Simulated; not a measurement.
# Li6Zn6, PBE: a self-consistent calculation at fixed positions

Program: an electronic-structure code (development build), plane waves with its own PAW datasets. The cell is a slab in vacuum. It was generated, and needn't be a real material.

## Input

Lengths are in Å, energies in eV and positions fractional. Keys for the starting density, mixing and convergence are left out.

```yaml
crystal:
  lattice:
    - [4.46629, 0.0, 0.0]
    - [-2.220225, -3.835674, 0.0]
    - [0.0, 0.0, 18.121127]
  atoms:
    - { symbol: Li, position: [0.740253, 0.323031, 0.181315] }
    - { symbol: Li, position: [0.365872, 0.604909, 0.378742] }
    - { symbol: Li, position: [0.986377, 0.99171, 0.582496] }
    - { symbol: Li, position: [0.713963, 0.340771, 0.020391] }
    - { symbol: Li, position: [0.351028, 0.562386, 0.224498] }
    - { symbol: Li, position: [0.009692, 0.91055, 0.430069] }
    - { symbol: Zn, position: [0.315555, 0.610011, 0.065454] }
    - { symbol: Zn, position: [0.007412, 0.906553, 0.275562] }
    - { symbol: Zn, position: [0.716483, 0.30274, 0.490292] }
    - { symbol: Zn, position: [0.112622, 0.999207, 0.120921] }
    - { symbol: Zn, position: [0.693318, 0.268454, 0.330607] }
    - { symbol: Zn, position: [0.318037, 0.602981, 0.547835] }
kpoints:
  mp_grid: { grid: [5, 5, 1], shift: [0.5, 0.0, 0.0] }
magnetization:
  spin_polarized: false
scf:
  occupations: { method: fermi_dirac }
  lower_state_search: "off"
hamiltonian:
  pseudopotentials: { kind: paw }
  xc: pbe
basis:
  ecutwfc: 420
```

## Result

- Free energy: -21142.6041 eV per cell, -1761.8837 eV per atom (its zero depends on the PAW datasets)
- Energy extrapolated to zero smearing: -21142.5266 eV per cell
- Valence electrons: 90
- k-points at the start of the run: 13
- Spin: not polarised

Electrons near each atom are the smooth valence density's integral over a sphere (radii in Å: Li 1.40, Zn 1.40). The spheres may overlap, only waves up to 11 Å⁻¹ are summed, and the values aren't ionic charges.

| Atom | Electrons |
|---|---|
| Li 1 | 2.71 |
| Li 2 | 2.68 |
| Li 3 | 2.59 |
| Li 4 | 2.52 |
| Li 5 | 2.70 |
| Li 6 | 2.68 |
| Zn 7 | 11.16 |
| Zn 8 | 11.15 |
| Zn 9 | 11.11 |
| Zn 10 | 11.18 |
| Zn 11 | 11.15 |
| Zn 12 | 11.11 |

Long-wave Fourier components of the smooth valence density, as its integral over the cell times exp(-iG·r), in electrons:

| h k l | d, Å | Re | Im |
|---|---|---|---|
| 0 0 1 | 18.121 | -14.1 | -40.0 |
| 0 0 2 | 9.061 | 13.8 | -12.8 |
| 0 0 3 | 6.040 | -5.34 | -1.66 |
| 0 0 4 | 4.530 | 6.00 | -30.4 |
| 1 0 0 | 3.865 | 4.65 | -4.91 |
| 1 -1 0 | 3.854 | -5.29 | -2.24 |
| 0 1 0 | 3.836 | -3.49 | -1.67 |
| 1 0 1 | 3.780 | 6.22 | -22.5 |
| 1 0 -1 | 3.780 | 2.21 | -5.58 |
| 1 -1 1 | 3.770 | -0.96 | -1.80 |
| 1 -1 -1 | 3.770 | 21.4 | 3.51 |
| 0 1 1 | 3.752 | 3.12 | 0.24 |
| 0 1 -1 | 3.752 | 8.45 | 16.5 |
| 0 0 5 | 3.624 | -23.8 | 4.26 |

This state isn't known to be the ground state.
